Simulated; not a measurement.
# BaMg4H3, a composed functional: a self-consistent calculation at fixed positions

Program: an electronic-structure code (development build), plane waves with its own PAW datasets. The cell is a known structure type with other elements put in, then strained and with its atoms displaced. It was generated, and needn't be a real material.

## Input

Lengths are in Å, energies in eV and positions fractional. Keys for the starting density, mixing and convergence are left out.

```yaml
crystal:
  lattice:
    - [4.205046, 0.007511, -0.027369]
    - [0.007511, 4.247249, -0.032033]
    - [-0.05166, -0.060464, 7.975929]
  atoms:
    - { symbol: Ba, position: [0.010092, 0.95803, 0.007839] }
    - { symbol: Mg, position: [0.942433, 0.464336, 0.324443] }
    - { symbol: Mg, position: [0.484462, 0.043967, 0.340337] }
    - { symbol: Mg, position: [0.068228, 0.482921, 0.674535] }
    - { symbol: Mg, position: [0.43659, 0.980862, 0.665672] }
    - { symbol: H, position: [0.976413, 0.99973, 0.48606] }
    - { symbol: H, position: [0.509413, 0.503394, 0.136273] }
    - { symbol: H, position: [0.549601, 0.447659, 0.859152] }
kpoints:
  mp_grid: { grid: [4, 4, 3], shift: [0.0, 0.5, 0.5] }
magnetization:
  spin_polarized: false
scf:
  occupations: { method: fermi_dirac }
  lower_state_search: "off"
hamiltonian:
  pseudopotentials: { kind: paw }
  xc: { exchange: { rpbe: 0.23, b88: 0.77 }, correlation: lyp }
basis:
  ecutwfc: 420
```

## Result

- Free energy: -13716.6802 eV per cell, -1714.5850 eV per atom (its zero depends on the PAW datasets)
- Energy extrapolated to zero smearing: -13716.6195 eV per cell
- Valence electrons: 53
- k-points at the start of the run: 24
- Spin: not polarised

Electrons near each atom are the smooth valence density's integral over a sphere (radii in Å: Ba 1.40, Mg 1.40, H 0.66). The spheres may overlap, only waves up to 11 Å⁻¹ are summed, and the values aren't ionic charges.

| Atom | Electrons |
|---|---|
| Ba 1 | 7.44 |
| Mg 2 | 8.99 |
| Mg 3 | 9.00 |
| Mg 4 | 8.99 |
| Mg 5 | 9.02 |
| H 6 | 0.59 |
| H 7 | 0.57 |
| H 8 | 0.57 |

Long-wave Fourier components of the smooth valence density, as its integral over the cell times exp(-iG·r), in electrons:

| h k l | d, Å | Re | Im |
|---|---|---|---|
| 0 0 1 | 7.975 | -9.65 | -0.32 |
| 0 1 0 | 4.247 | 4.40 | -2.75 |
| 1 0 0 | 4.205 | 4.04 | -4.40 |
| 0 0 2 | 3.987 | -11.0 | -0.17 |
| 0 1 -1 | 3.772 | 4.96 | 2.98 |
| 1 0 -1 | 3.739 | -3.02 | 2.13 |
| 0 1 1 | 3.725 | -1.40 | 2.90 |
| 1 0 1 | 3.700 | 11.3 | 1.84 |
| 1 1 0 | 2.993 | -20.1 | -3.19 |
| 1 -1 0 | 2.983 | -21.1 | -3.36 |
| 0 1 -2 | 2.929 | 2.41 | 2.58 |
| 1 0 -2 | 2.912 | 8.86 | 2.47 |
| 0 1 2 | 2.885 | 9.21 | 2.69 |
| 1 0 2 | 2.875 | -3.87 | 1.01 |

This state isn't known to be the ground state.
